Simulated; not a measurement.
# O3TiLa, PBE: a self-consistent calculation at fixed positions

Program: an electronic-structure code (development build), plane waves with its own PAW datasets. The cell is strained, with displaced atoms. It was generated, and needn't be a real material.

## Input

Lengths are in Å, energies in eV and positions fractional. Keys for the starting density, mixing and convergence are left out.

```yaml
crystal:
  lattice:
    - [3.872466, 0.000155, 0.000198]
    - [0.000155, 3.872027, -1.1e-05]
    - [0.000198, -1.1e-05, 3.872359]
  atoms:
    - { symbol: O, position: [0.513645, 0.453841, 0.058373] }
    - { symbol: O, position: [0.00302, 0.54605, 0.510499] }
    - { symbol: O, position: [0.478784, 0.018827, 0.534893] }
    - { symbol: Ti, position: [0.458568, 0.483135, 0.5295] }
    - { symbol: La, position: [0.007156, 0.027032, 0.012982] }
kpoints:
  mp_grid: { grid: [5, 5, 5], shift: [0.0, 0.0, 0.0] }
magnetization:
  spin_polarized: false
scf:
  occupations: { method: fermi_dirac }
hamiltonian:
  pseudopotentials: { kind: paw }
  xc: pbe
basis:
  ecutwfc: 420
```

## Result

- Free energy: -10459.5517 eV per cell, -2091.9103 eV per atom (its zero depends on the PAW datasets)
- Energy extrapolated to zero smearing: -10459.5064 eV per cell
- Valence electrons: 41
- k-points at the start of the run: 63
- Spin: not polarised

Electrons near each atom are the smooth valence density's integral over a sphere (radii in Å: O 0.95, Ti 1.40, La 1.40). The spheres may overlap, only waves up to 11 Å⁻¹ are summed, and the values aren't ionic charges.

| Atom | Electrons |
|---|---|
| O 1 | 5.79 |
| O 2 | 5.79 |
| O 3 | 5.80 |
| Ti 4 | 12.75 |
| La 5 | 8.24 |

Long-wave Fourier components of the smooth valence density, as the integral over the cell of the density times exp(-iG·r), in electrons:

| h k l | d, Å | Re | Im |
|---|---|---|---|
| 1 0 0 | 3.873 | -7.65 | -2.85 |
| 0 0 1 | 3.872 | -8.04 | 0.74 |
| 0 1 0 | 3.872 | -7.62 | -2.52 |
| 1 0 1 | 2.738 | 6.35 | 1.95 |
| 1 1 0 | 2.738 | 5.51 | 3.81 |
| 1 0 -1 | 2.738 | 5.18 | 3.14 |
| 0 1 -1 | 2.738 | 6.45 | -2.34 |
| 0 1 1 | 2.738 | 5.81 | -1.13 |
| 1 -1 0 | 2.738 | 5.87 | -2.29 |
| 1 1 1 | 2.236 | 6.75 | -4.22 |
| 1 -1 1 | 2.236 | 6.11 | -1.30 |
| 1 1 -1 | 2.236 | 7.18 | -1.33 |
| 1 -1 -1 | 2.236 | 6.80 | 1.30 |
| 2 0 0 | 1.936 | 13.8 | 2.34 |

This state isn't known to be the ground state.
